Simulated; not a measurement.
# Li8Ir2In2Te2, a composed functional: a self-consistent calculation at fixed positions

Program: an electronic-structure code (development build), plane waves with its own PAW datasets. The cell is a stack of two films. It was generated, and needn't be a real material.

## Input

Lengths are in Å, energies in eV and positions fractional. Keys for the starting density, mixing and convergence are left out.

```yaml
crystal:
  lattice:
    - [4.406308, -0.043197, -0.125467]
    - [2.240564, -3.9585, -0.058418]
    - [-0.415291, -0.016493, 15.225976]
  atoms:
    - { symbol: Li, position: [0.685844, 0.965493, 0.08784] }
    - { symbol: Li, position: [0.004467, 0.29026, 0.338426] }
    - { symbol: Li, position: [0.344725, 0.623596, 0.216051] }
    - { symbol: Li, position: [0.685239, 0.963264, 0.459006] }
    - { symbol: Ir, position: [0.35142, 0.620086, 0.032735] }
    - { symbol: Ir, position: [0.681548, 0.959158, 0.277597] }
    - { symbol: In, position: [0.016755, 0.291412, 0.152128] }
    - { symbol: In, position: [0.3459, 0.632687, 0.398363] }
    - { symbol: Te, position: [0.646782, 0.391732, 0.614903] }
    - { symbol: Te, position: [0.987583, 0.70738, 0.861921] }
    - { symbol: Li, position: [0.002811, 0.717319, 0.66974] }
    - { symbol: Li, position: [0.314597, 0.051925, 0.929367] }
    - { symbol: Li, position: [0.342847, 0.037798, 0.550396] }
    - { symbol: Li, position: [0.671913, 0.36438, 0.796437] }
kpoints:
  mp_grid: { grid: [5, 5, 2], shift: [0.0, 0.5, 0.5] }
magnetization:
  spin_polarized: false
scf:
  occupations: { method: fermi_dirac }
  lower_state_search: "off"
hamiltonian:
  pseudopotentials: { kind: paw }
  xc: { exchange: rpbe, correlation: pbe }
basis:
  ecutwfc: 420
```

## Result

- Free energy: -50735.2053 eV per cell, -3623.9432 eV per atom (its zero depends on the PAW datasets)
- Energy extrapolated to zero smearing: -50735.1286 eV per cell
- Valence electrons: 116
- k-points at the start of the run: 25
- Spin: not polarised

Electrons near each atom are the smooth valence density's integral over a sphere (radii in Å: Li 1.40, Ir 1.40, In 1.40, Te 1.40). The spheres may overlap, only waves up to 11 Å⁻¹ are summed, and the values aren't ionic charges.

| Atom | Electrons |
|---|---|
| Li 1 | 2.93 |
| Li 2 | 2.95 |
| Li 3 | 3.00 |
| Li 4 | 2.83 |
| Ir 5 | 15.72 |
| Ir 6 | 15.72 |
| In 7 | 11.37 |
| In 8 | 11.48 |
| Te 9 | 14.26 |
| Te 10 | 14.20 |
| Li 11 | 2.72 |
| Li 12 | 2.81 |
| Li 13 | 2.77 |
| Li 14 | 2.71 |

Long-wave Fourier components of the smooth valence density, as its integral over the cell times exp(-iG·r), in electrons:

| h k l | d, Å | Re | Im |
|---|---|---|---|
| 0 0 1 | 15.208 | 7.03 | -15.6 |
| 0 0 2 | 7.604 | -1.37 | -0.85 |
| 0 0 3 | 5.069 | 6.83 | 8.96 |
| 0 1 0 | 3.936 | -13.2 | 13.1 |
| 1 1 0 | 3.873 | 15.1 | 12.7 |
| 0 1 1 | 3.813 | -4.76 | -2.89 |
| 1 0 0 | 3.810 | -5.62 | 2.94 |
| 0 1 -1 | 3.808 | -1.31 | 21.6 |
| 0 0 4 | 3.802 | -18.6 | -12.5 |
| 1 1 -1 | 3.797 | -1.93 | -3.36 |
| 1 0 -1 | 3.740 | 16.6 | -18.5 |
| 1 1 1 | 3.712 | -7.74 | 9.92 |
| 1 0 1 | 3.653 | 9.42 | -5.62 |
| 1 1 -2 | 3.520 | 34.4 | 4.03 |

This state isn't known to be the ground state.
